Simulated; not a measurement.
# HgS4Cd, PBE: a self-consistent calculation at fixed positions

Program: an electronic-structure code (development build), plane waves with its own PAW datasets. The cell is strained, with displaced atoms. It was generated, and needn't be a real material.

## Input

Lengths are in Å, energies in eV and positions fractional. Keys for the starting density, mixing and convergence are left out.

```yaml
crystal:
  lattice:
    - [-0.126056, -0.207561, 4.419421]
    - [5.644223, -5.619117, 2.317756]
    - [6.199756, 6.048594, -2.651966]
  atoms:
    - { symbol: Hg, position: [0.976951, 0.008967, 0.014772] }
    - { symbol: S, position: [0.420601, 0.03602, 0.296241] }
    - { symbol: S, position: [0.54841, 0.271109, 0.984842] }
    - { symbol: S, position: [0.144447, 0.986198, 0.715291] }
    - { symbol: S, position: [0.867422, 0.719802, 0.011135] }
    - { symbol: Cd, position: [0.742733, 0.49867, 0.513949] }
kpoints:
  mp_grid: { grid: [5, 3, 2], shift: [0.0, 0.5, 0.5] }
magnetization:
  spin_polarized: false
scf:
  occupations: { method: fermi_dirac }
  lower_state_search: "off"
hamiltonian:
  pseudopotentials: { kind: paw }
  xc: pbe
basis:
  ecutwfc: 420
```

## Result

- Free energy: -25667.2572 eV per cell, -4277.8762 eV per atom (its zero depends on the PAW datasets)
- Energy extrapolated to zero smearing: -25666.9447 eV per cell
- Valence electrons: 64
- k-points at the start of the run: 15
- Spin: not polarised

Electrons near each atom are the smooth valence density's integral over a sphere (radii in Å: Hg 1.40, S 1.32, Cd 1.40). The spheres may overlap, only waves up to 11 Å⁻¹ are summed, and the values aren't ionic charges.

| Atom | Electrons |
|---|---|
| Hg 1 | 18.49 |
| S 2 | 4.82 |
| S 3 | 4.94 |
| S 4 | 4.75 |
| S 5 | 4.85 |
| Cd 6 | 18.47 |

Long-wave Fourier components of the smooth valence density, as its integral over the cell times exp(-iG·r), in electrons:

| h k l | d, Å | Re | Im |
|---|---|---|---|
| 0 0 1 | 8.503 | 7.97 | 0.14 |
| 0 1 0 | 7.930 | 8.68 | -1.97 |
| 0 1 1 | 5.904 | 30.1 | -3.60 |
| 0 1 -1 | 5.700 | 31.3 | 2.33 |
| 0 0 2 | 4.252 | 31.8 | -4.93 |
| 1 1 -1 | 4.237 | 10.2 | 18.5 |
| 1 0 -1 | 4.194 | 15.1 | -12.0 |
| 1 1 0 | 4.055 | 13.2 | -12.8 |
| 1 0 0 | 3.984 | 12.1 | 17.0 |
| 0 2 0 | 3.965 | 30.3 | -2.79 |
| 0 1 2 | 3.803 | -6.36 | -0.19 |
| 0 1 -2 | 3.693 | -9.15 | -0.92 |
| 0 2 1 | 3.643 | -11.0 | -1.68 |
| 1 1 -2 | 3.575 | 17.0 | -1.28 |

This state isn't known to be the ground state.
